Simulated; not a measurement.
# Pr3DyNi2O8, PBE: a self-consistent calculation at fixed positions

Program: an electronic-structure code (development build), plane waves with its own PAW datasets. The cell is a crystal's, with a point defect. It was generated, and needn't be a real material.

## Input

Lengths are in Å, energies in eV and positions fractional. Keys for the starting density, mixing and convergence are left out.

```yaml
crystal:
  lattice:
    - [-5.475744, 0.001056, -0.007916]
    - [0.00109, -5.63793, -0.013312]
    - [2.746822, 0.014054, 6.225148]
  atoms:
    - { symbol: Pr, position: [0.358695, 0.011586, 0.729899] }
    - { symbol: Pr, position: [0.853805, 0.496184, 0.714774] }
    - { symbol: Pr, position: [0.633515, 0.98427, 0.272101] }
    - { symbol: Dy, position: [0.137409, 0.512906, 0.27673] }
    - { symbol: Ni, position: [0.994889, 0.993188, 0.003878] }
    - { symbol: Ni, position: [0.501991, 0.49053, 0.010086] }
    - { symbol: O, position: [0.740471, 0.755855, 0.958729] }
    - { symbol: O, position: [0.758393, 0.241044, 0.033509] }
    - { symbol: O, position: [0.277437, 0.246251, 0.032938] }
    - { symbol: O, position: [0.223578, 0.746475, 0.958788] }
    - { symbol: O, position: [0.187019, 0.921761, 0.360013] }
    - { symbol: O, position: [0.670327, 0.579385, 0.35656] }
    - { symbol: O, position: [0.825109, 0.063397, 0.641475] }
    - { symbol: O, position: [0.32614, 0.417057, 0.647933] }
kpoints:
  mp_grid: { grid: [4, 3, 3], shift: [0.5, 0.5, 0.0] }
magnetization:
  spin_polarized: false
scf:
  occupations: { method: fermi_dirac }
  lower_state_search: "off"
hamiltonian:
  pseudopotentials: { kind: paw }
  xc: pbe
basis:
  ecutwfc: 420
```

## Result

- Free energy: -47637.1643 eV per cell, -3402.6546 eV per atom (its zero depends on the PAW datasets)
- Energy extrapolated to zero smearing: -47636.1189 eV per cell
- Valence electrons: 143
- k-points at the start of the run: 18
- Spin: not polarised

Electrons near each atom are the smooth valence density's integral over a sphere (radii in Å: Pr 1.40, Dy 1.40, Ni 1.38, O 0.95). The spheres may overlap, only waves up to 11 Å⁻¹ are summed, and the values aren't ionic charges.

| Atom | Electrons |
|---|---|
| Pr 1 | 10.40 |
| Pr 2 | 10.37 |
| Pr 3 | 10.42 |
| Dy 4 | 17.83 |
| Ni 5 | 18.10 |
| Ni 6 | 18.00 |
| O 7 | 5.68 |
| O 8 | 5.67 |
| O 9 | 5.67 |
| O 10 | 5.67 |
| O 11 | 5.59 |
| O 12 | 5.62 |
| O 13 | 5.58 |
| O 14 | 5.59 |

Long-wave Fourier components of the smooth valence density, as its integral over the cell times exp(-iG·r), in electrons:

| h k l | d, Å | Re | Im |
|---|---|---|---|
| 0 0 1 | 6.221 | 33.3 | -7.94 |
| 0 1 0 | 5.638 | -6.32 | 1.49 |
| 1 0 -1 | 5.017 | 4.30 | 4.88 |
| 1 0 0 | 5.006 | 3.65 | -4.89 |
| 0 1 -1 | 4.187 | -3.22 | -8.74 |
| 0 1 1 | 4.168 | 7.79 | 6.99 |
| 1 1 -1 | 3.751 | 13.9 | -0.26 |
| 1 -1 0 | 3.748 | 14.5 | 2.56 |
| 1 -1 -1 | 3.745 | 13.0 | -7.62 |
| 1 1 0 | 3.739 | 13.9 | 8.92 |
| 1 0 -2 | 3.311 | -6.92 | 4.07 |
| 1 0 1 | 3.301 | -6.56 | -2.19 |
| 0 0 2 | 3.111 | 10.7 | 0.40 |
| 1 1 -2 | 2.859 | 34.7 | 0.63 |

This state isn't known to be the ground state.
